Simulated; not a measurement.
# Rh2La2In4, PBE: a self-consistent calculation at fixed positions

Program: an electronic-structure code (development build), plane waves with its own PAW datasets. The cell is disordered. It was generated, and needn't be a real material.

## Input

Lengths are in Å, energies in eV and positions fractional. Keys for the starting density, mixing and convergence are left out.

```yaml
crystal:
  lattice:
    - [6.456231, 0.623204, 1.041684]
    - [0.020727, 6.102756, -0.065744]
    - [0.101192, 0.172088, 5.3279]
  atoms:
    - { symbol: Rh, position: [0.789784, 0.813692, 0.778174] }
    - { symbol: Rh, position: [0.37776, 0.862521, 0.724052] }
    - { symbol: La, position: [0.023564, 0.66124, 0.229575] }
    - { symbol: La, position: [0.292228, 0.372378, 0.676446] }
    - { symbol: In, position: [0.785339, 0.33248, 0.658988] }
    - { symbol: In, position: [0.350518, 0.09359, 0.17162] }
    - { symbol: In, position: [0.911504, 0.173703, 0.165571] }
    - { symbol: In, position: [0.582675, 0.489823, 0.138821] }
kpoints:
  mp_grid: { grid: [3, 3, 4], shift: [0.5, 0.0, 0.5] }
magnetization:
  spin_polarized: false
scf:
  occupations: { method: fermi_dirac }
  lower_state_search: "off"
hamiltonian:
  pseudopotentials: { kind: paw }
  xc: pbe
basis:
  ecutwfc: 420
```

## Result

- Free energy: -47697.1317 eV per cell, -5962.1415 eV per atom (its zero depends on the PAW datasets)
- Energy extrapolated to zero smearing: -47697.0296 eV per cell
- Valence electrons: 108
- k-points at the start of the run: 18
- Spin: not polarised

Electrons near each atom are the smooth valence density's integral over a sphere (radii in Å: Rh 1.40, La 1.40, In 1.40). The spheres may overlap, only waves up to 11 Å⁻¹ are summed, and the values aren't ionic charges.

| Atom | Electrons |
|---|---|
| Rh 1 | 15.93 |
| Rh 2 | 15.96 |
| La 3 | 8.25 |
| La 4 | 8.29 |
| In 5 | 11.55 |
| In 6 | 11.50 |
| In 7 | 11.59 |
| In 8 | 11.56 |

Long-wave Fourier components of the smooth valence density, as its integral over the cell times exp(-iG·r), in electrons:

| h k l | d, Å | Re | Im |
|---|---|---|---|
| 1 0 0 | 6.433 | -5.42 | 8.22 |
| 0 1 0 | 6.075 | 3.39 | 0.08 |
| 0 0 1 | 5.244 | 9.24 | 10.3 |
| 1 1 0 | 4.640 | -0.80 | -13.2 |
| 1 0 1 | 4.476 | -7.14 | -4.73 |
| 1 -1 0 | 4.223 | -0.95 | -6.67 |
| 0 1 1 | 3.978 | -14.8 | 5.91 |
| 0 1 -1 | 3.961 | 21.4 | -5.02 |
| 1 0 -1 | 3.749 | 4.24 | 9.74 |
| 1 1 1 | 3.729 | 1.66 | -10.3 |
| 1 -1 1 | 3.490 | -0.24 | -7.25 |
| 1 1 -1 | 3.267 | -0.44 | 7.53 |
| 2 0 0 | 3.217 | -11.1 | 29.1 |
| 1 -1 -1 | 3.119 | 18.6 | 2.04 |

This state isn't known to be the ground state.
